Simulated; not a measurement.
# Si2Ca4Ir4, r2SCAN: a self-consistent calculation at fixed positions

Program: an electronic-structure code (development build), plane waves with its own PAW datasets. The cell is disordered. It was generated, and needn't be a real material.

## Input

Lengths are in Å, energies in eV and positions fractional. Keys for the starting density, mixing and convergence are left out.

```yaml
crystal:
  lattice:
    - [6.34625, 0.09919, 0.020772]
    - [-0.271171, 5.529475, 0.50869]
    - [-0.523263, 0.871283, 5.89048]
  atoms:
    - { symbol: Si, position: [0.627931, 0.196981, 0.861585] }
    - { symbol: Si, position: [0.265284, 0.525386, 0.161674] }
    - { symbol: Ca, position: [0.11038, 0.355278, 0.799438] }
    - { symbol: Ca, position: [0.487352, 0.605119, 0.557765] }
    - { symbol: Ca, position: [0.944969, 0.833549, 0.846997] }
    - { symbol: Ca, position: [0.104993, 0.109964, 0.39685] }
    - { symbol: Ir, position: [0.745139, 0.882372, 0.228331] }
    - { symbol: Ir, position: [0.348534, 0.962744, 0.081364] }
    - { symbol: Ir, position: [0.769495, 0.4183, 0.15234] }
    - { symbol: Ir, position: [0.552186, 0.129712, 0.472538] }
kpoints:
  mp_grid: { grid: [3, 4, 3], shift: [0.5, 0.5, 0.5] }
magnetization:
  spin_polarized: false
scf:
  occupations: { method: methfessel_paxton, width: 0.0103 }
  lower_state_search: "off"
hamiltonian:
  pseudopotentials: { kind: paw }
  xc: r2scan
basis:
  ecutwfc: 500
```

## Result

- Free energy: -56358.0704 eV per cell, -5635.8070 eV per atom (its zero depends on the PAW datasets)
- Energy extrapolated to zero smearing: -56358.0704 eV per cell
- Valence electrons: 116
- k-points at the start of the run: 18
- Spin: not polarised

Electrons near each atom are the smooth valence density's integral over a sphere (radii in Å: Si 1.40, Ca 1.40, Ir 1.40). The spheres may overlap, only waves up to 11 Å⁻¹ are summed, and the values aren't ionic charges.

| Atom | Electrons |
|---|---|
| Si 1 | 3.68 |
| Si 2 | 3.32 |
| Ca 3 | 8.67 |
| Ca 4 | 8.70 |
| Ca 5 | 8.71 |
| Ca 6 | 8.78 |
| Ir 7 | 16.07 |
| Ir 8 | 16.09 |
| Ir 9 | 15.93 |
| Ir 10 | 16.01 |

Long-wave Fourier components of the smooth valence density, as its integral over the cell times exp(-iG·r), in electrons:

| h k l | d, Å | Re | Im |
|---|---|---|---|
| 1 0 0 | 6.325 | -11.2 | 13.3 |
| 0 0 1 | 5.787 | 5.25 | -24.1 |
| 0 1 0 | 5.397 | 19.1 | -6.19 |
| 0 1 1 | 4.519 | -0.89 | -2.46 |
| 1 0 -1 | 4.442 | -2.45 | -8.96 |
| 1 -1 0 | 4.134 | -4.21 | -6.39 |
| 1 0 1 | 4.116 | 28.5 | 7.90 |
| 1 1 0 | 4.078 | -10.8 | -4.52 |
| 1 -1 -1 | 3.807 | -2.78 | -15.3 |
| 1 1 1 | 3.559 | -14.4 | -8.16 |
| 0 1 -1 | 3.549 | -2.56 | 19.9 |
| 2 0 0 | 3.163 | -4.33 | -2.21 |
| 1 1 -1 | 3.146 | 5.19 | -13.8 |
| 1 -1 1 | 3.046 | -12.2 | -3.94 |

This state isn't known to be the ground state.
